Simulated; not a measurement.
# Ho2Al, a composed functional: a self-consistent calculation at fixed positions

Program: an electronic-structure code (development build), plane waves with its own PAW datasets. The cell is a crystal's, with a point defect. It was generated, and needn't be a real material.

## Input

Lengths are in Å, energies in eV and positions fractional. Keys for the starting density, mixing and convergence are left out.

```yaml
crystal:
  lattice:
    - [-2.822634, 0.001811, 2.815188]
    - [2.755095, -0.028725, 2.747648]
    - [-0.030536, 5.479064, -0.026914]
  atoms:
    - { symbol: Ho, position: [0.01229, 0.020319, 0.020369] }
    - { symbol: Ho, position: [0.507201, 0.496685, 0.466467] }
    - { symbol: Al, position: [0.507855, 0.446624, 0.978886] }
kpoints:
  mp_grid: { grid: [5, 5, 4], shift: [0.0, 0.5, 0.0] }
magnetization:
  spin_polarized: false
scf:
  occupations: { method: fermi_dirac, width: 0.0309 }
  lower_state_search: "off"
hamiltonian:
  pseudopotentials: { kind: paw }
  xc:
    exchange: { pbe: { weight: 1.0, kappa: 0.891, mu: 0.116 } }
    correlation: pbesol
basis:
  ecutwfc: 420
```

## Result

- Free energy: -22914.4471 eV per cell, -7638.1490 eV per atom (its zero depends on the PAW datasets)
- Energy extrapolated to zero smearing: -22914.3079 eV per cell
- Valence electrons: 45
- k-points at the start of the run: 51
- Spin: not polarised

Electrons near each atom are the smooth valence density's integral over a sphere (radii in Å: Ho 1.40, Al 1.40). The spheres may overlap, only waves up to 11 Å⁻¹ are summed, and the values aren't ionic charges.

| Atom | Electrons |
|---|---|
| Ho 1 | 19.09 |
| Ho 2 | 18.97 |
| Al 3 | 2.36 |

Long-wave Fourier components of the smooth valence density, as its integral over the cell times exp(-iG·r), in electrons:

| h k l | d, Å | Re | Im |
|---|---|---|---|
| 0 0 1 | 5.479 | 2.31 | -5.81 |
| 1 0 0 | 3.986 | -1.31 | -0.45 |
| 0 1 0 | 3.891 | -1.29 | -2.81 |
| 1 0 1 | 3.225 | 27.2 | -0.58 |
| 1 0 -1 | 3.222 | 27.2 | -2.80 |
| 0 1 -1 | 3.195 | 27.4 | -2.88 |
| 0 1 1 | 3.150 | 26.6 | -0.63 |
| 1 -1 0 | 2.788 | 26.0 | -0.37 |
| 1 1 0 | 2.781 | 25.7 | -2.78 |
| 0 0 2 | 2.739 | 24.2 | 1.96 |
| 1 -1 1 | 2.496 | 0.04 | -2.69 |
| 1 1 -1 | 2.490 | 0.25 | 1.92 |
| 1 -1 -1 | 2.474 | 0.22 | 5.25 |
| 1 1 1 | 2.470 | -0.48 | -5.95 |

This state isn't known to be the ground state.
